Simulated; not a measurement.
# N8, PBE: a self-consistent calculation at fixed positions

Program: an electronic-structure code (development build), plane waves with its own PAW datasets. The cell is strained, with displaced atoms. It was generated, and needn't be a real material.

## Input

Lengths are in Å, energies in eV and positions fractional. Keys for the starting density, mixing and convergence are left out.

```yaml
crystal:
  lattice:
    - [5.55257398, -0.00986385, 0.00068518]
    - [-0.00986385, 5.55006298, 0.0008568]
    - [0.00068518, 0.0008568, 5.53389473]
  atoms:
    - { symbol: "N", position: [0.05564094, 0.06259124, 0.04390306] }
    - { symbol: "N", position: [0.46219129, 0.93314172, 0.54891598] }
    - { symbol: "N", position: [0.56164905, 0.44790421, 0.93955746] }
    - { symbol: "N", position: [0.95380413, 0.55603389, 0.44505094] }
    - { symbol: "N", position: [0.94947409, 0.94585227, 0.9550364] }
    - { symbol: "N", position: [0.53690826, 0.06143972, 0.45214502] }
    - { symbol: "N", position: [0.45850466, 0.55537046, 0.06080297] }
    - { symbol: "N", position: [0.07122174, 0.43632201, 0.54777168] }
kpoints:
  mp_grid: { grid: [3, 3, 3], shift: [0.0, 0.0, 0.0] }
magnetization:
  spin_polarized: false
scf:
  occupations: { method: fermi_dirac }
  lower_state_search: "off"
hamiltonian:
  pseudopotentials: { kind: paw }
  xc: pbe
basis:
  ecutwfc: 420
```

## Result

- Free energy: -3069.7608 eV per cell, -383.7201 eV per atom (its zero depends on the PAW datasets)
- Energy extrapolated to zero smearing: -3069.7608 eV per cell
- Valence electrons: 40
- k-points at the start of the run: 14
- Spin: not polarised

Electrons near each atom are the smooth valence density's integral over a sphere (radii in Å: N 1.02). The spheres may overlap, only waves up to 11 Å⁻¹ are summed, and the values aren't ionic charges.

| Atom | Electrons |
|---|---|
| N 1 | 5.92 |
| N 2 | 6.02 |
| N 3 | 5.66 |
| N 4 | 5.56 |
| N 5 | 5.92 |
| N 6 | 6.02 |
| N 7 | 5.66 |
| N 8 | 5.56 |

Long-wave Fourier components of the smooth valence density, as its integral over the cell times exp(-iG·r), in electrons:

| h k l | d, Å | Re | Im |
|---|---|---|---|
| 1 0 0 | 5.553 | -0.44 | -0.27 |
| 0 1 0 | 5.550 | -0.18 | -0.19 |
| 0 0 1 | 5.534 | -0.12 | -0.14 |
| 1 -1 0 | 3.932 | 0.57 | 0.44 |
| 1 0 1 | 3.920 | 0.47 | 0.74 |
| 0 1 1 | 3.919 | 0.34 | 0.18 |
| 1 0 -1 | 3.919 | 0.91 | 1.03 |
| 1 1 0 | 3.918 | -0.33 | -0.51 |
| 0 1 -1 | 3.918 | 0.06 | -0.27 |
| 1 -1 -1 | 3.205 | 22.8 | -0.97 |
| 1 -1 1 | 3.205 | 22.5 | -0.62 |
| 1 1 1 | 3.199 | 22.9 | -0.71 |
| 1 1 -1 | 3.197 | 22.8 | -1.16 |
| 2 0 0 | 2.776 | 19.3 | -1.42 |

This state isn't known to be the ground state.
